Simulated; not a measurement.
# Bi4In4, a composed functional: a self-consistent calculation at fixed positions

Program: an electronic-structure code (development build), plane waves with its own PAW datasets. The cell is a known structure type with other elements put in, at an estimated volume. It was generated, and needn't be a real material.

## Input

Lengths are in Å, energies in eV and positions fractional. Keys for the starting density, mixing and convergence are left out.

```yaml
crystal:
  lattice:
    - [4.671683, 0.0, 0.0]
    - [0.0, 4.671683, 0.0]
    - [0.0, 0.0, 11.147878]
  atoms:
    - { symbol: Bi, position: [0.0, 0.0, 0.116] }
    - { symbol: Bi, position: [0.5, 0.5, 0.616] }
    - { symbol: Bi, position: [0.5, 0.5, 0.384] }
    - { symbol: Bi, position: [0.0, 0.0, 0.884] }
    - { symbol: In, position: [0.0, 0.0, 0.347] }
    - { symbol: In, position: [0.5, 0.5, 0.847] }
    - { symbol: In, position: [0.5, 0.5, 0.153] }
    - { symbol: In, position: [0.0, 0.0, 0.653] }
kpoints:
  mp_grid: { grid: [4, 4, 2], shift: [0.5, 0.5, 0.0] }
magnetization:
  spin_polarized: false
scf:
  occupations: { method: fermi_dirac }
  lower_state_search: "off"
hamiltonian:
  pseudopotentials: { kind: paw }
  xc: { exchange: r2scan, correlation: pbe }
basis:
  ecutwfc: 500
```

## Result

- Free energy: -72077.2549 eV per cell, -9009.6569 eV per atom (its zero depends on the PAW datasets)
- Energy extrapolated to zero smearing: -72077.1712 eV per cell
- Valence electrons: 112
- k-points at the start of the run: 6
- Spin: not polarised

Electrons near each atom are the smooth valence density's integral over a sphere (radii in Å: Bi 1.40, In 1.40). The spheres may overlap, only waves up to 11 Å⁻¹ are summed, and the values aren't ionic charges.

| Atom | Electrons |
|---|---|
| Bi 1 | 13.06 |
| Bi 2 | 13.06 |
| Bi 3 | 13.06 |
| Bi 4 | 13.06 |
| In 5 | 11.42 |
| In 6 | 11.42 |
| In 7 | 11.42 |
| In 8 | 11.42 |

Long-wave Fourier components of the smooth valence density, as its integral over the cell times exp(-iG·r), in electrons:

| h k l | d, Å | Re | Im |
|---|---|---|---|
| 0 0 2 | 5.574 | -9.32 | 0.00 |
| 0 1 1 | 4.309 | 9.76 | 0.00 |
| 0 1 -1 | 4.309 | 9.76 | 0.00 |
| 1 0 1 | 4.309 | 9.76 | 0.00 |
| 1 0 -1 | 4.309 | 9.76 | 0.00 |
| 1 1 0 | 3.303 | 67.2 | 0.00 |
| 1 -1 0 | 3.303 | 67.2 | 0.00 |
| 0 1 3 | 2.908 | 10.6 | 0.00 |
| 0 1 -3 | 2.908 | 10.6 | 0.00 |
| 1 0 3 | 2.908 | 10.6 | 0.00 |
| 1 0 -3 | 2.908 | 10.6 | 0.00 |
| 1 1 2 | 2.842 | -6.62 | 0.00 |
| 1 1 -2 | 2.842 | -6.62 | 0.00 |
| 1 -1 2 | 2.842 | -6.62 | 0.00 |

This state isn't known to be the ground state.
